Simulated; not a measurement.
# Fe2O4, PBE +U: a self-consistent calculation at fixed positions

Program: an electronic-structure code (development build), plane waves with its own PAW datasets. The cell is a known structure type with other elements put in, at an estimated volume. It was generated, and needn't be a real material.

## Input

Lengths are in Å, energies in eV and positions fractional. Keys for the starting density, mixing and convergence are left out.

```yaml
crystal:
  lattice:
    - [4.45523849, 0.0, 0.0]
    - [0.0, 4.45523849, 0.0]
    - [0.0, 0.0, 2.92865849]
  atoms:
    - { symbol: Fe, position: [0.0, 0.0, 0.0], spin: 4.0 }
    - { symbol: Fe, position: [0.5, 0.5, 0.5], spin: -4.0 }
    - { symbol: O, position: [0.304, 0.304, 0.0] }
    - { symbol: O, position: [0.696, 0.696, 0.0] }
    - { symbol: O, position: [0.804, 0.196, 0.5] }
    - { symbol: O, position: [0.196, 0.804, 0.5] }
kpoints:
  mp_grid: { grid: [4, 4, 6], shift: [0.0, 0.0, 0.0] }
magnetization:
  spin_polarized: true
scf:
  occupations: { method: fermi_dirac, width: 0.0323 }
hamiltonian:
  pseudopotentials: { kind: paw }
  xc: pbe
  hubbard:
    projectors: all-electron-ortho-atomic
    sites: [{ species: Fe, l: d, u_eff: 1.94 }]
basis:
  ecutwfc: 420
```

## Result

- Free energy: -11224.9977 eV per cell, -1870.8329 eV per atom (its zero depends on the PAW datasets)
- Energy extrapolated to zero smearing: -11224.9975 eV per cell
- Valence electrons: 56
- k-points at the start of the run: 28
- Spin: collinear
- Total spin moment of the cell: about 0.0 μB

Electrons near each atom are the smooth valence density's integral over a sphere (radii in Å: Fe 1.40, O 0.95). The spheres may overlap, only waves up to 11 Å⁻¹ are summed, and the values aren't ionic charges. The spin moments are the program's own, from other spheres that don't overlap.

| Atom | Electrons | Spin moment, μB |
|---|---|---|
| Fe 1 | 16.69 | 1.72 |
| Fe 2 | 16.69 | -1.72 |
| O 3 | 5.64 | -0.01 |
| O 4 | 5.64 | -0.01 |
| O 5 | 5.64 | 0.01 |
| O 6 | 5.64 | 0.01 |

Long-wave Fourier components of the smooth valence density, as its integral over the cell times exp(-iG·r), in electrons:

| h k l | d, Å | Re | Im |
|---|---|---|---|
| 1 1 0 | 3.150 | 24.9 | 0.00 |
| 1 -1 0 | 3.150 | 24.9 | 0.00 |
| 0 1 1 | 2.447 | 14.7 | 0.00 |
| 0 1 -1 | 2.447 | 14.7 | 0.00 |
| 1 0 1 | 2.447 | 14.7 | 0.00 |
| 1 0 -1 | 2.447 | 14.7 | 0.00 |
| 0 2 0 | 2.228 | 7.83 | 0.00 |
| 2 0 0 | 2.228 | 7.83 | 0.00 |
| 1 1 1 | 2.145 | -11.6 | 0.00 |
| 1 1 -1 | 2.145 | -11.6 | 0.00 |
| 1 -1 1 | 2.145 | 11.6 | 0.00 |
| 1 -1 -1 | 2.145 | 11.6 | 0.00 |
| 1 2 0 | 1.992 | 7.19 | 0.00 |
| 1 -2 0 | 1.992 | -7.19 | 0.00 |

This state isn't known to be the ground state.
